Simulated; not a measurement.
# B5Os3Eu2, r2SCAN: a self-consistent calculation at fixed positions

Program: an electronic-structure code (development build), plane waves with its own PAW datasets. The cell is a known structure type with other elements put in, at an estimated volume. It was generated, and needn't be a real material.

## Input

Lengths are in Å, energies in eV and positions fractional. Keys for the starting density, mixing and convergence are left out.

```yaml
crystal:
  lattice:
    - [0.0, 4.232012, 0.0]
    - [0.593262, -2.116006, 5.403711]
    - [6.920192, -2.116006, 0.0]
  atoms:
    - { symbol: B, position: [0.39, 0.99, 0.29] }
    - { symbol: B, position: [0.11, 0.01, 0.71] }
    - { symbol: B, position: [0.487, 0.0, 0.894] }
    - { symbol: B, position: [0.593, 0.0, 0.106] }
    - { symbol: B, position: [0.69, 0.5, 0.5] }
    - { symbol: Os, position: [0.8694, 0.8659, 0.4025] }
    - { symbol: Os, position: [0.601, 0.1341, 0.5975] }
    - { symbol: Os, position: [0.0, 0.0, 0.0] }
    - { symbol: Eu, position: [0.0541, 0.4424, 0.2398] }
    - { symbol: Eu, position: [0.3719, 0.5576, 0.7602] }
kpoints:
  mp_grid: { grid: [5, 4, 3], shift: [0.0, 0.5, 0.0] }
magnetization:
  spin_polarized: false
scf:
  occupations: { method: fermi_dirac }
  lower_state_search: standard
hamiltonian:
  pseudopotentials: { kind: paw }
  xc: r2scan
basis:
  ecutwfc: 500
```

## Result

- Free energy: -52523.9427 eV per cell, -5252.3943 eV per atom (its zero depends on the PAW datasets)
- Energy extrapolated to zero smearing: -52523.8257 eV per cell
- Valence electrons: 97
- k-points at the start of the run: 30
- Spin: not polarised

Electrons near each atom are the smooth valence density's integral over a sphere (radii in Å: B 1.15, Os 1.40, Eu 1.40). The spheres may overlap, only waves up to 11 Å⁻¹ are summed, and the values aren't ionic charges.

| Atom | Electrons |
|---|---|
| B 1 | 2.91 |
| B 2 | 2.91 |
| B 3 | 3.54 |
| B 4 | 3.54 |
| B 5 | 3.02 |
| Os 6 | 14.97 |
| Os 7 | 14.97 |
| Os 8 | 15.09 |
| Eu 9 | 14.67 |
| Eu 10 | 14.67 |

Long-wave Fourier components of the smooth valence density, as its integral over the cell times exp(-iG·r), in electrons:

| h k l | d, Å | Re | Im |
|---|---|---|---|
| 0 0 1 | 6.879 | -7.10 | 0.00 |
| 0 1 0 | 5.404 | 12.4 | 0.00 |
| 0 1 1 | 4.494 | 3.93 | 0.00 |
| 0 1 -1 | 4.041 | 0.09 | 0.00 |
| 1 0 0 | 3.829 | 8.60 | 2.99 |
| 1 -1 -1 | 3.829 | 8.60 | 2.99 |
| 1 0 -1 | 3.749 | 4.40 | 12.3 |
| 1 -1 0 | 3.749 | 4.41 | 12.3 |
| 0 0 2 | 3.439 | -4.38 | 0.00 |
| 0 1 2 | 3.057 | 14.5 | 0.00 |
| 1 0 1 | 3.049 | 13.9 | -32.8 |
| 1 -1 -2 | 3.049 | 13.9 | -32.8 |
| 1 0 -2 | 2.932 | 5.00 | 7.57 |
| 1 -1 1 | 2.932 | 5.00 | 7.57 |

This state isn't known to be the ground state.
